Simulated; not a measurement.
# H8Ce4, r2SCAN: a self-consistent calculation at fixed positions

Program: an electronic-structure code (development build), plane waves with its own PAW datasets. The cell is disordered. It was generated, and needn't be a real material.

## Input

Lengths are in Å, energies in eV and positions fractional. Keys for the starting density, mixing and convergence are left out.

```yaml
crystal:
  lattice:
    - [5.638081, -0.188728, -0.722992]
    - [0.621412, 6.009384, 0.994687]
    - [0.200116, -0.746033, 6.322787]
  atoms:
    - { symbol: H, position: [0.69449, 0.497167, 0.251476] }
    - { symbol: H, position: [0.608379, 0.522514, 0.472948] }
    - { symbol: H, position: [0.253992, 0.07494, 0.01463] }
    - { symbol: H, position: [0.145702, 0.870312, 0.282856] }
    - { symbol: Ce, position: [0.132668, 0.755696, 0.724056] }
    - { symbol: Ce, position: [0.220373, 0.426726, 0.256885] }
    - { symbol: Ce, position: [0.597925, 0.908496, 0.289332] }
    - { symbol: Ce, position: [0.693876, 0.356412, 0.876306] }
    - { symbol: H, position: [0.988035, 0.161762, 0.651726] }
    - { symbol: H, position: [0.408377, 0.078055, 0.721665] }
    - { symbol: H, position: [0.932685, 0.897645, 0.042106] }
    - { symbol: H, position: [0.659637, 0.308204, 0.383031] }
kpoints:
  mp_grid: { grid: [3, 3, 3], shift: [0.5, 0.0, 0.0] }
magnetization:
  spin_polarized: false
scf:
  occupations: { method: cold, width: 0.2732 }
  lower_state_search: standard
hamiltonian:
  pseudopotentials: { kind: paw }
  xc: r2scan
basis:
  ecutwfc: 500
```

## Result

- Free energy: -26481.9824 eV per cell, -2206.8319 eV per atom (its zero depends on the PAW datasets)
- Energy extrapolated to zero smearing: -26481.8137 eV per cell
- Valence electrons: 56
- k-points at the start of the run: 14
- Spin: not polarised

Electrons near each atom are the smooth valence density's integral over a sphere (radii in Å: H 0.66, Ce 1.40). The spheres may overlap, only waves up to 11 Å⁻¹ are summed, and the values aren't ionic charges.

| Atom | Electrons |
|---|---|
| H 1 | 0.59 |
| H 2 | 0.57 |
| H 3 | 0.56 |
| H 4 | 0.57 |
| Ce 5 | 9.18 |
| Ce 6 | 9.21 |
| Ce 7 | 9.17 |
| Ce 8 | 9.18 |
| H 9 | 0.58 |
| H 10 | 0.58 |
| H 11 | 0.58 |
| H 12 | 0.58 |

Long-wave Fourier components of the smooth valence density, as its integral over the cell times exp(-iG·r), in electrons:

| h k l | d, Å | Re | Im |
|---|---|---|---|
| 0 0 1 | 6.334 | 1.89 | -3.84 |
| 0 1 0 | 6.107 | -4.46 | 1.72 |
| 1 0 0 | 5.656 | -2.74 | -1.42 |
| 0 1 1 | 4.520 | -3.95 | -5.92 |
| 1 0 -1 | 4.430 | 1.48 | -4.05 |
| 0 1 -1 | 4.282 | -1.39 | -4.22 |
| 1 1 0 | 4.262 | 3.04 | 6.20 |
| 1 -1 0 | 4.046 | -7.38 | -1.39 |
| 1 0 1 | 4.035 | -1.04 | 10.1 |
| 1 1 -1 | 3.591 | 0.84 | -16.6 |
| 1 -1 -1 | 3.581 | -16.5 | 1.47 |
| 1 1 1 | 3.483 | 5.48 | 13.5 |
| 1 -1 1 | 3.261 | 13.9 | -9.29 |
| 0 0 2 | 3.167 | -13.9 | 5.89 |

This state isn't known to be the ground state.
